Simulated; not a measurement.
# Pt3Li, r2SCAN: a self-consistent calculation at fixed positions

Program: an electronic-structure code (development build), plane waves with its own PAW datasets. The cell is a known structure type with other elements put in, then strained and with its atoms displaced. It was generated, and needn't be a real material.

## Input

Lengths are in Å, energies in eV and positions fractional. Keys for the starting density, mixing and convergence are left out.

```yaml
crystal:
  lattice:
    - [3.82067, -0.01648, 0.002874]
    - [-0.01648, 3.82234, 0.002547]
    - [0.002874, 0.002547, 3.727838]
  atoms:
    - { symbol: Pt, position: [0.011076, 0.505845, 0.4986] }
    - { symbol: Pt, position: [0.512484, 0.001237, 0.512019] }
    - { symbol: Pt, position: [0.491161, 0.493408, 0.98985] }
    - { symbol: Li, position: [0.982519, 0.990919, 0.004149] }
kpoints:
  mp_grid: { grid: [5, 5, 5], shift: [0.0, 0.0, 0.5] }
magnetization:
  spin_polarized: false
scf:
  occupations: { method: fermi_dirac }
  lower_state_search: "off"
hamiltonian:
  pseudopotentials: { kind: paw }
  xc: r2scan
basis:
  ecutwfc: 500
```

## Result

- Free energy: -37817.1976 eV per cell, -9454.2994 eV per atom (its zero depends on the PAW datasets)
- Energy extrapolated to zero smearing: -37817.1684 eV per cell
- Valence electrons: 57
- k-points at the start of the run: 63
- Spin: not polarised

Electrons near each atom are the smooth valence density's integral over a sphere (radii in Å: Pt 1.40, Li 1.40). The spheres may overlap, only waves up to 11 Å⁻¹ are summed, and the values aren't ionic charges.

| Atom | Electrons |
|---|---|
| Pt 1 | 17.22 |
| Pt 2 | 17.22 |
| Pt 3 | 17.26 |
| Li 4 | 3.38 |

Long-wave Fourier components of the smooth valence density, as its integral over the cell times exp(-iG·r), in electrons:

| h k l | d, Å | Re | Im |
|---|---|---|---|
| 0 1 0 | 3.822 | -10.8 | -0.03 |
| 1 0 0 | 3.821 | -10.8 | -0.36 |
| 0 0 1 | 3.728 | -10.7 | 1.62 |
| 1 -1 0 | 2.714 | -8.02 | 1.26 |
| 1 1 0 | 2.691 | -7.94 | 3.12 |
| 0 1 1 | 2.671 | -7.81 | -0.43 |
| 1 0 1 | 2.670 | -7.93 | -1.89 |
| 0 1 -1 | 2.667 | -7.87 | -0.72 |
| 1 0 -1 | 2.666 | -7.86 | 1.06 |
| 1 -1 1 | 2.194 | 23.7 | -0.64 |
| 1 -1 -1 | 2.194 | 23.8 | -0.52 |
| 1 1 1 | 2.184 | 23.4 | -0.51 |
| 1 1 -1 | 2.180 | 23.5 | -0.38 |
| 0 2 0 | 1.911 | 19.0 | 0.13 |

This state isn't known to be the ground state.
